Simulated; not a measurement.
# ReNd, PBE: a self-consistent calculation at fixed positions

Program: an electronic-structure code (development build), plane waves with its own PAW datasets. The cell is a known structure type with other elements put in, then strained and with its atoms displaced. It was generated, and needn't be a real material.

## Input

Lengths are in Å, energies in eV and positions fractional. Keys for the starting density, mixing and convergence are left out.

```yaml
crystal:
  lattice:
    - [3.588376, 0.098804, 0.101332]
    - [0.098804, 3.667761, -0.077396]
    - [0.101332, -0.077396, 3.731914]
  atoms:
    - { symbol: Re, position: [0.958093, 0.020212, 0.012628] }
    - { symbol: Nd, position: [0.491145, 0.510247, 0.482339] }
kpoints:
  mp_grid: { grid: [5, 5, 5], shift: [0.5, 0.5, 0.0] }
magnetization:
  spin_polarized: false
scf:
  occupations: { method: fermi_dirac }
  lower_state_search: "off"
hamiltonian:
  pseudopotentials: { kind: paw }
  xc: pbe
basis:
  ecutwfc: 420
```

## Result

- Free energy: -18196.4714 eV per cell, -9098.2357 eV per atom (its zero depends on the PAW datasets)
- Energy extrapolated to zero smearing: -18196.2578 eV per cell
- Valence electrons: 29
- k-points at the start of the run: 63
- Spin: not polarised

Electrons near each atom are the smooth valence density's integral over a sphere (radii in Å: Re 1.40, Nd 1.40). The spheres may overlap, only waves up to 11 Å⁻¹ are summed, and the values aren't ionic charges.

| Atom | Electrons |
|---|---|
| Re 1 | 13.33 |
| Nd 2 | 11.61 |

Long-wave Fourier components of the smooth valence density, as its integral over the cell times exp(-iG·r), in electrons:

| h k l | d, Å | Re | Im |
|---|---|---|---|
| 0 0 1 | 3.725 | 1.77 | -1.75 |
| 0 1 0 | 3.661 | 1.69 | -0.75 |
| 1 0 0 | 3.580 | 1.42 | 2.12 |
| 0 1 -1 | 2.671 | 12.6 | -1.30 |
| 1 0 1 | 2.658 | 12.4 | 2.21 |
| 1 1 0 | 2.635 | 12.4 | 0.91 |
| 0 1 1 | 2.555 | 11.7 | -1.14 |
| 1 0 -1 | 2.511 | 11.1 | 1.92 |
| 1 -1 0 | 2.491 | 10.9 | 3.05 |
| 1 1 1 | 2.162 | 1.44 | -0.09 |
| 1 1 -1 | 2.141 | 1.33 | 1.54 |
| 1 -1 1 | 2.141 | 1.27 | 0.72 |
| 1 -1 -1 | 2.007 | 0.86 | 2.01 |
| 0 0 2 | 1.862 | 6.28 | -0.04 |

This state isn't known to be the ground state.
